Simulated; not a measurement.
# Fe2As2, PBE +U: a self-consistent calculation at fixed positions

Program: an electronic-structure code (development build), plane waves with its own PAW datasets. The cell is a known structure type with other elements put in, at an estimated volume. It was generated, and needn't be a real material.

## Input

Lengths are in Å, energies in eV and positions fractional. Keys for the starting density, mixing and convergence are left out.

```yaml
crystal:
  lattice:
    - [2.75768075, 2.75768075, 0.0]
    - [-2.75768075, 2.75768075, 0.0]
    - [0.0, 0.0, 5.51536149]
  atoms:
    - { symbol: Fe, position: [0.0, 0.0, 0.0], spin: 5.0 }
    - { symbol: Fe, position: [0.5, 0.5, 0.5], spin: -5.0 }
    - { symbol: As, position: [0.5, 0.0, 0.25] }
    - { symbol: As, position: [0.0, 0.5, 0.75] }
kpoints:
  mp_grid: { grid: [5, 5, 3], shift: [0.5, 0.5, 0.0] }
magnetization:
  spin_polarized: true
scf:
  occupations: { method: fermi_dirac, width: 0.0756 }
hamiltonian:
  pseudopotentials: { kind: paw }
  xc: pbe
  hubbard:
    projectors: all-electron-ortho-atomic
    sites: [{ species: Fe, l: d, u_eff: 6.95 }]
basis:
  ecutwfc: 420
```

## Result

- Free energy: -18665.9403 eV per cell, -4666.4851 eV per atom (its zero depends on the PAW datasets)
- Energy extrapolated to zero smearing: -18665.9315 eV per cell
- Valence electrons: 62
- k-points at the start of the run: 12
- Spin: collinear
- Total spin moment of the cell: about -6.0 μB

Electrons near each atom are the smooth valence density's integral over a sphere (radii in Å: Fe 1.40, As 1.40). The spheres may overlap, only waves up to 11 Å⁻¹ are summed, and the values aren't ionic charges. The spin moments are the program's own, from other spheres that don't overlap.

| Atom | Electrons | Spin moment, μB |
|---|---|---|
| Fe 1 | 15.45 | -3.31 |
| Fe 2 | 15.45 | -3.31 |
| As 3 | 14.32 | 0.32 |
| As 4 | 14.32 | 0.32 |

Long-wave Fourier components of the smooth valence density, as the integral over the cell of the density times exp(-iG·r), in electrons:

| h k l | d, Å | Re | Im |
|---|---|---|---|
| 0 1 1 | 3.184 | 23.3 | -21.0 |
| 0 1 -1 | 3.184 | 23.3 | 21.0 |
| 1 0 1 | 3.184 | 23.3 | 21.0 |
| 1 0 -1 | 3.184 | 23.3 | -21.0 |
| 1 1 0 | 2.758 | 2.46 | 0.00 |
| 1 -1 0 | 2.758 | 2.46 | 0.00 |
| 0 0 2 | 2.758 | 2.73 | 0.00 |
| 0 2 0 | 1.950 | 30.0 | 0.00 |
| 2 0 0 | 1.950 | 30.0 | 0.00 |
| 1 1 2 | 1.950 | 30.4 | 0.00 |
| 1 1 -2 | 1.950 | 30.4 | 0.00 |
| 1 -1 2 | 1.950 | 30.4 | 0.00 |
| 1 -1 -2 | 1.950 | 30.4 | 0.00 |
| 1 2 1 | 1.663 | 13.6 | 11.5 |

A later search on this cell and these settings reached a state 1.1 meV per atom lower, so the state above isn't the ground state.
